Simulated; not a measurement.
# K2Sn2F8, r2SCAN with spin-orbit coupling: a self-consistent calculation at fixed positions

Program: an electronic-structure code (development build), plane waves with its own PAW datasets. The cell is a known structure type with other elements put in, at an estimated volume. It was generated, and needn't be a real material.

## Input

Lengths are in Å, energies in eV and positions fractional. Keys for the starting density, mixing and convergence are left out.

```yaml
crystal:
  lattice:
    - [5.215654, 0.0, 0.0]
    - [0.0, 5.215654, 0.0]
    - [0.0, 0.0, 6.367851]
  atoms:
    - { symbol: K, position: [0.0, 0.5, 0.5] }
    - { symbol: K, position: [0.5, 0.0, 0.5] }
    - { symbol: Sn, position: [0.0, 0.0, 0.0] }
    - { symbol: Sn, position: [0.5, 0.5, 0.0] }
    - { symbol: F, position: [0.0, 0.0, 0.2859] }
    - { symbol: F, position: [0.5, 0.5, 0.7141] }
    - { symbol: F, position: [0.0, 0.0, 0.7141] }
    - { symbol: F, position: [0.5, 0.5, 0.2859] }
    - { symbol: F, position: [0.294, 0.794, 0.0] }
    - { symbol: F, position: [0.206, 0.294, 0.0] }
    - { symbol: F, position: [0.706, 0.206, 0.0] }
    - { symbol: F, position: [0.794, 0.706, 0.0] }
kpoints:
  mp_grid: { grid: [4, 4, 3], shift: [0.0, 0.0, 0.5] }
magnetization:
  noncollinear: true
  spin_orbit: true
scf:
  occupations: { method: fermi_dirac }
hamiltonian:
  pseudopotentials: { kind: paw_fr }
  xc: r2scan
basis:
  ecutwfc: 500
```

## Result

- Free energy: -21618.2406 eV per cell, -1801.5200 eV per atom (its zero depends on the PAW datasets)
- Energy extrapolated to zero smearing: -21618.2059 eV per cell
- Valence electrons: 102
- k-points at the start of the run: 12
- Spin: spinor wavefunctions, with every site's spin moment under 0.01 μB

Electrons near each atom are the smooth valence density's integral over a sphere (radii in Å: K 1.40, Sn 1.40, F 0.96). The spheres may overlap, only waves up to 11 Å⁻¹ are summed, and the values aren't ionic charges.

| Atom | Electrons |
|---|---|
| K 1 | 7.82 |
| K 2 | 7.82 |
| Sn 3 | 14.21 |
| Sn 4 | 14.21 |
| F 5 | 6.85 |
| F 6 | 6.85 |
| F 7 | 6.85 |
| F 8 | 6.85 |
| F 9 | 6.95 |
| F 10 | 6.95 |
| F 11 | 6.95 |
| F 12 | 6.95 |

Long-wave Fourier components of the smooth valence density, as its integral over the cell times exp(-iG·r), in electrons:

| h k l | d, Å | Re | Im |
|---|---|---|---|
| 0 0 1 | 6.368 | 29.2 | 0.00 |
| 1 1 0 | 3.688 | 29.2 | 0.00 |
| 1 -1 0 | 3.688 | 29.2 | 0.00 |
| 1 1 1 | 3.191 | 20.7 | 0.00 |
| 1 1 -1 | 3.191 | 20.7 | 0.00 |
| 1 -1 1 | 3.191 | 20.7 | 0.00 |
| 1 -1 -1 | 3.191 | 20.7 | 0.00 |
| 0 0 2 | 3.184 | 29.5 | 0.00 |
| 0 2 0 | 2.608 | 26.2 | 0.00 |
| 2 0 0 | 2.608 | 26.2 | 0.00 |
| 0 2 1 | 2.413 | -15.2 | 0.00 |
| 0 2 -1 | 2.413 | -15.2 | 0.00 |
| 2 0 1 | 2.413 | -15.2 | 0.00 |
| 2 0 -1 | 2.413 | -15.2 | 0.00 |

This state isn't known to be the ground state.
